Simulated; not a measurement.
# YKS2, r2SCAN: a self-consistent calculation at fixed positions

Program: an electronic-structure code (development build), plane waves with its own PAW datasets. The cell is disordered. It was generated, and needn't be a real material.

## Input

Lengths are in Å, energies in eV and positions fractional. Keys for the starting density, mixing and convergence are left out.

```yaml
crystal:
  lattice:
    - [5.378315, 0.414028, 0.195436]
    - [0.317101, 4.292292, -0.141443]
    - [1.437958, 0.324839, 5.13345]
  atoms:
    - { symbol: "Y", position: [0.692162, 0.138197, 0.008997] }
    - { symbol: K, position: [0.244421, 0.597962, 0.622556] }
    - { symbol: S, position: [0.744325, 0.85104, 0.505634] }
    - { symbol: S, position: [0.069704, 0.178439, 0.299868] }
kpoints:
  mp_grid: { grid: [4, 4, 4], shift: [0.0, 0.0, 0.5] }
magnetization:
  spin_polarized: false
scf:
  occupations: { method: fermi_dirac }
  lower_state_search: "off"
hamiltonian:
  pseudopotentials: { kind: paw }
  xc: r2scan
basis:
  ecutwfc: 500
```

## Result

- Free energy: -7216.5183 eV per cell, -1804.1296 eV per atom (its zero depends on the PAW datasets)
- Energy extrapolated to zero smearing: -7216.4811 eV per cell
- Valence electrons: 32
- k-points at the start of the run: 32
- Spin: not polarised

Electrons near each atom are the smooth valence density's integral over a sphere (radii in Å: Y 1.40, K 1.40, S 1.32). The spheres may overlap, only waves up to 11 Å⁻¹ are summed, and the values aren't ionic charges.

| Atom | Electrons |
|---|---|
| Y 1 | 8.63 |
| K 2 | 7.90 |
| S 3 | 5.28 |
| S 4 | 5.23 |

Long-wave Fourier components of the smooth valence density, as the integral over the cell of the density times exp(-iG·r), in electrons:

| h k l | d, Å | Re | Im |
|---|---|---|---|
| 1 0 0 | 5.085 | 1.35 | 2.97 |
| 0 0 1 | 5.082 | -3.17 | 0.13 |
| 1 0 1 | 4.309 | -0.73 | 4.36 |
| 0 1 0 | 4.258 | 3.45 | -1.96 |
| 1 1 0 | 3.517 | 3.17 | 8.57 |
| 0 1 1 | 3.269 | -0.54 | -12.6 |
| 0 1 -1 | 3.259 | 9.76 | -3.69 |
| 1 1 1 | 3.232 | -2.70 | 2.64 |
| 1 0 -1 | 3.147 | -5.33 | 8.67 |
| 1 -1 0 | 3.060 | -3.97 | 9.29 |
| 1 -1 1 | 2.860 | -6.11 | -6.43 |
| 1 1 -1 | 2.641 | 6.63 | -0.78 |
| 2 0 1 | 2.614 | 0.03 | -6.20 |
| 1 0 2 | 2.613 | -6.32 | 7.50 |

This state isn't known to be the ground state.
